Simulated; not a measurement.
# C6Pt3Rb6, r2SCAN: a self-consistent calculation at fixed positions

Program: an electronic-structure code (development build), plane waves with its own PAW datasets. The cell is a slab in vacuum. It was generated, and needn't be a real material.

## Input

Lengths are in Å, energies in eV and positions fractional. Keys for the starting density, mixing and convergence are left out.

```yaml
crystal:
  lattice:
    - [5.275415, 0.0, 0.0]
    - [-0.073572, -5.21611, 0.0]
    - [0.0, 0.0, 29.36013711]
  atoms:
    - { symbol: C, position: [0.383229, 0.759373, 0.34469499] }
    - { symbol: C, position: [0.403181, 0.26891, 0.50050201] }
    - { symbol: C, position: [0.429099, 0.783141, 0.65731951] }
    - { symbol: C, position: [0.626892, 0.754666, 0.3446547] }
    - { symbol: C, position: [0.642632, 0.272343, 0.50084045] }
    - { symbol: C, position: [0.660183, 0.781046, 0.65765633] }
    - { symbol: Pt, position: [0.001991, 0.755185, 0.34386824] }
    - { symbol: Pt, position: [0.023437, 0.267173, 0.50177518] }
    - { symbol: Pt, position: [0.042738, 0.793799, 0.65974094] }
    - { symbol: Rb, position: [0.288477, 0.25812, 0.39645715] }
    - { symbol: Rb, position: [0.303848, 0.773208, 0.55373879] }
    - { symbol: Rb, position: [0.326518, 0.296325, 0.71049182] }
    - { symbol: Rb, position: [0.727753, 0.244744, 0.28950819] }
    - { symbol: Rb, position: [0.741524, 0.766609, 0.44698563] }
    - { symbol: Rb, position: [0.760673, 0.287178, 0.60457025] }
kpoints:
  mp_grid: { grid: [4, 4, 1], shift: [0.5, 0.5, 0.0] }
magnetization:
  spin_polarized: false
scf:
  occupations: { method: fermi_dirac }
  lower_state_search: "off"
hamiltonian:
  pseudopotentials: { kind: paw }
  xc: r2scan
efield:
  axis: 3
  dipole_correction: true
basis:
  ecutwfc: 500
```

## Result

- Free energy: -58789.6562 eV per cell, -3919.3104 eV per atom (its zero depends on the PAW datasets)
- Energy extrapolated to zero smearing: -58789.6550 eV per cell
- Valence electrons: 132
- k-points at the start of the run: 8
- Spin: not polarised

Electrons near each atom are the smooth valence density's integral over a sphere (radii in Å: C 1.06, Pt 1.40, Rb 1.40). The spheres may overlap, only waves up to 11 Å⁻¹ are summed, and the values aren't ionic charges.

| Atom | Electrons |
|---|---|
| C 1 | 4.25 |
| C 2 | 4.32 |
| C 3 | 4.41 |
| C 4 | 4.29 |
| C 5 | 4.32 |
| C 6 | 4.41 |
| Pt 7 | 17.26 |
| Pt 8 | 17.26 |
| Pt 9 | 17.20 |
| Rb 10 | 7.49 |
| Rb 11 | 7.49 |
| Rb 12 | 7.47 |
| Rb 13 | 7.46 |
| Rb 14 | 7.49 |
| Rb 15 | 7.49 |

Long-wave Fourier components of the smooth valence density, as its integral over the cell times exp(-iG·r), in electrons:

| h k l | d, Å | Re | Im |
|---|---|---|---|
| 0 0 1 | 29.360 | -89.8 | 0.61 |
| 0 0 2 | 14.680 | 8.14 | -0.15 |
| 0 0 3 | 9.787 | 33.0 | -0.80 |
| 0 0 4 | 7.340 | -10.4 | 0.59 |
| 0 0 5 | 5.872 | -31.8 | 1.31 |
| 1 0 0 | 5.275 | 22.7 | -2.98 |
| 0 1 0 | 5.216 | 1.94 | 8.94 |
| 1 0 1 | 5.192 | -6.26 | 0.72 |
| 1 0 -1 | 5.192 | -27.2 | 3.88 |
| 0 1 1 | 5.136 | -0.39 | 0.50 |
| 0 1 -1 | 5.136 | -0.74 | -2.12 |
| 1 0 2 | 4.964 | -0.64 | -0.04 |
| 1 0 -2 | 4.964 | 6.62 | -1.28 |
| 0 1 2 | 4.915 | -3.86 | -23.1 |

This state isn't known to be the ground state.
